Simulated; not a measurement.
# Cu3S4Nb, r2SCAN: a self-consistent calculation at fixed positions

Program: an electronic-structure code (development build), plane waves with its own PAW datasets. The cell is a crystal's, with a point defect. It was generated, and needn't be a real material. It carries a charge of +1 e.

## Input

Lengths are in Å, energies in eV and positions fractional. Keys for the starting density, mixing and convergence are left out.

```yaml
crystal:
  lattice:
    - [5.470455, 0.009458, 0.016452]
    - [0.009458, 5.465986, -0.025386]
    - [0.016452, -0.025386, 5.421962]
  atoms:
    - { symbol: Cu, position: [0.526892, 0.969692, 0.011753] }
    - { symbol: Cu, position: [0.005238, 0.51091, 0.005315] }
    - { symbol: Cu, position: [0.962235, 0.984348, 0.48684] }
    - { symbol: S, position: [0.000453, 0.961421, 0.98758] }
    - { symbol: S, position: [0.238245, 0.231403, 0.231915] }
    - { symbol: S, position: [0.221758, 0.740538, 0.75402] }
    - { symbol: S, position: [0.752229, 0.744023, 0.275787] }
    - { symbol: Nb, position: [0.750014, 0.212252, 0.764965] }
kpoints:
  mp_grid: { grid: [4, 4, 4], shift: [0.0, 0.0, 0.5] }
magnetization:
  spin_polarized: false
scf:
  occupations: { method: fermi_dirac }
  lower_state_search: "off"
hamiltonian:
  pseudopotentials: { kind: paw }
  xc: r2scan
total_charge: 1
basis:
  ecutwfc: 500
```

## Result

- Free energy: -28082.6001 eV per cell, -3510.3250 eV per atom (its zero depends on the PAW datasets)
- Energy extrapolated to zero smearing: -28082.4799 eV per cell
- Valence electrons: 93
- k-points at the start of the run: 32
- Spin: not polarised

Electrons near each atom are the smooth valence density's integral over a sphere (radii in Å: Cu 1.40, S 1.32, Nb 1.40). The spheres may overlap, only waves up to 11 Å⁻¹ are summed, and the values aren't ionic charges.

| Atom | Electrons |
|---|---|
| Cu 1 | 18.81 |
| Cu 2 | 18.79 |
| Cu 3 | 19.00 |
| S 4 | 5.66 |
| S 5 | 5.21 |
| S 6 | 5.40 |
| S 7 | 5.43 |
| Nb 8 | 11.42 |

Long-wave Fourier components of the smooth valence density, as the integral over the cell of the density times exp(-iG·r), in electrons:

| h k l | d, Å | Re | Im |
|---|---|---|---|
| 1 0 0 | 5.470 | 22.9 | 12.2 |
| 0 1 0 | 5.466 | 23.9 | 1.91 |
| 0 0 1 | 5.422 | 22.7 | 2.68 |
| 1 1 0 | 3.873 | -8.96 | 9.45 |
| 0 1 -1 | 3.867 | -17.3 | 1.56 |
| 1 0 1 | 3.862 | -16.1 | -1.63 |
| 1 -1 0 | 3.860 | -16.2 | 7.97 |
| 1 0 -1 | 3.839 | -7.36 | -1.89 |
| 0 1 1 | 3.831 | -7.65 | 1.56 |
| 1 -1 1 | 3.161 | -42.9 | -12.5 |
| 1 1 -1 | 3.155 | -37.4 | -18.4 |
| 1 1 1 | 3.148 | -42.5 | 12.7 |
| 1 -1 -1 | 3.128 | -40.3 | 16.6 |
| 2 0 0 | 2.735 | 29.0 | 0.09 |

This state isn't known to be the ground state.
